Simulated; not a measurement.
# AgSb2F12, a composed functional: a self-consistent calculation at fixed positions

Program: an electronic-structure code (development build), plane waves with its own PAW datasets. The cell is a known structure type with other elements put in, at an estimated volume, with no exact symmetry. It was generated, and needn't be a real material.

## Input

Lengths are in Å, energies in eV and positions fractional. Keys for the starting density, mixing and convergence are left out.

```yaml
crystal:
  lattice:
    - [5.13664364, 0.02500794, 0.04114494]
    - [2.27090886, 4.95748168, -0.02424256]
    - [0.22538101, 2.22425402, 8.47143833]
  atoms:
    - { symbol: Ag, position: [0.490528, 0.502159, 0.501328] }
    - { symbol: Sb, position: [0.735901, 0.006318, 0.229907] }
    - { symbol: Sb, position: [0.276006, 0.974913, 0.769067] }
    - { symbol: F, position: [0.348916, 0.224605, 0.229169] }
    - { symbol: F, position: [0.664327, 0.758596, 0.774479] }
    - { symbol: F, position: [0.772164, 0.219901, 0.368486] }
    - { symbol: F, position: [0.225903, 0.766119, 0.631415] }
    - { symbol: F, position: [0.695881, 0.772593, 0.131036] }
    - { symbol: F, position: [0.310137, 0.230163, 0.870387] }
    - { symbol: F, position: [0.79484, 0.23945, 0.05863] }
    - { symbol: F, position: [0.2008, 0.76762, 0.940818] }
    - { symbol: F, position: [0.69324, 0.761874, 0.436723] }
    - { symbol: F, position: [0.312933, 0.218041, 0.574211] }
    - { symbol: F, position: [0.12283, 0.777361, 0.297902] }
    - { symbol: F, position: [0.874803, 0.192286, 0.719432] }
kpoints:
  mp_grid: { grid: [4, 4, 2], shift: [0.0, 0.5, 0.5] }
magnetization:
  spin_polarized: false
scf:
  occupations: { method: fermi_dirac }
  lower_state_search: "off"
hamiltonian:
  pseudopotentials: { kind: paw }
  xc: { exchange: r2scan, correlation: pbe }
basis:
  ecutwfc: 500
```

## Result

- Free energy: -30317.1366 eV per cell, -2021.1424 eV per atom (its zero depends on the PAW datasets)
- Energy extrapolated to zero smearing: -30317.0738 eV per cell
- Valence electrons: 133
- k-points at the start of the run: 16
- Spin: not polarised

Electrons near each atom are the smooth valence density's integral over a sphere (radii in Å: Ag 1.40, Sb 1.40, F 0.96). The spheres may overlap, only waves up to 11 Å⁻¹ are summed, and the values aren't ionic charges.

| Atom | Electrons |
|---|---|
| Ag 1 | 17.92 |
| Sb 2 | 14.58 |
| Sb 3 | 14.48 |
| F 4 | 6.80 |
| F 5 | 6.80 |
| F 6 | 6.79 |
| F 7 | 6.80 |
| F 8 | 6.83 |
| F 9 | 6.77 |
| F 10 | 6.80 |
| F 11 | 6.82 |
| F 12 | 6.76 |
| F 13 | 6.79 |
| F 14 | 6.81 |
| F 15 | 6.79 |

Long-wave Fourier components of the smooth valence density, as the integral over the cell of the density times exp(-iG·r), in electrons:

| h k l | d, Å | Re | Im |
|---|---|---|---|
| 0 0 1 | 8.488 | -15.2 | 0.74 |
| 0 1 0 | 4.795 | 18.0 | 2.00 |
| 0 1 1 | 4.698 | 14.8 | -0.81 |
| 1 0 0 | 4.647 | -19.7 | -0.20 |
| 1 1 0 | 4.400 | 14.6 | 2.00 |
| 0 0 2 | 4.244 | -13.2 | 0.61 |
| 1 0 -1 | 4.209 | -14.0 | 2.02 |
| 1 1 1 | 4.181 | 14.9 | 0.05 |
| 1 0 1 | 3.955 | 42.3 | 0.70 |
| 0 1 -1 | 3.795 | 17.6 | -1.30 |
| 1 1 -1 | 3.680 | -39.5 | -2.05 |
| 0 1 2 | 3.655 | -38.1 | -0.34 |
| 1 1 2 | 3.324 | 16.9 | 0.57 |
| 1 0 -2 | 3.256 | -16.4 | -1.99 |

This state isn't known to be the ground state.
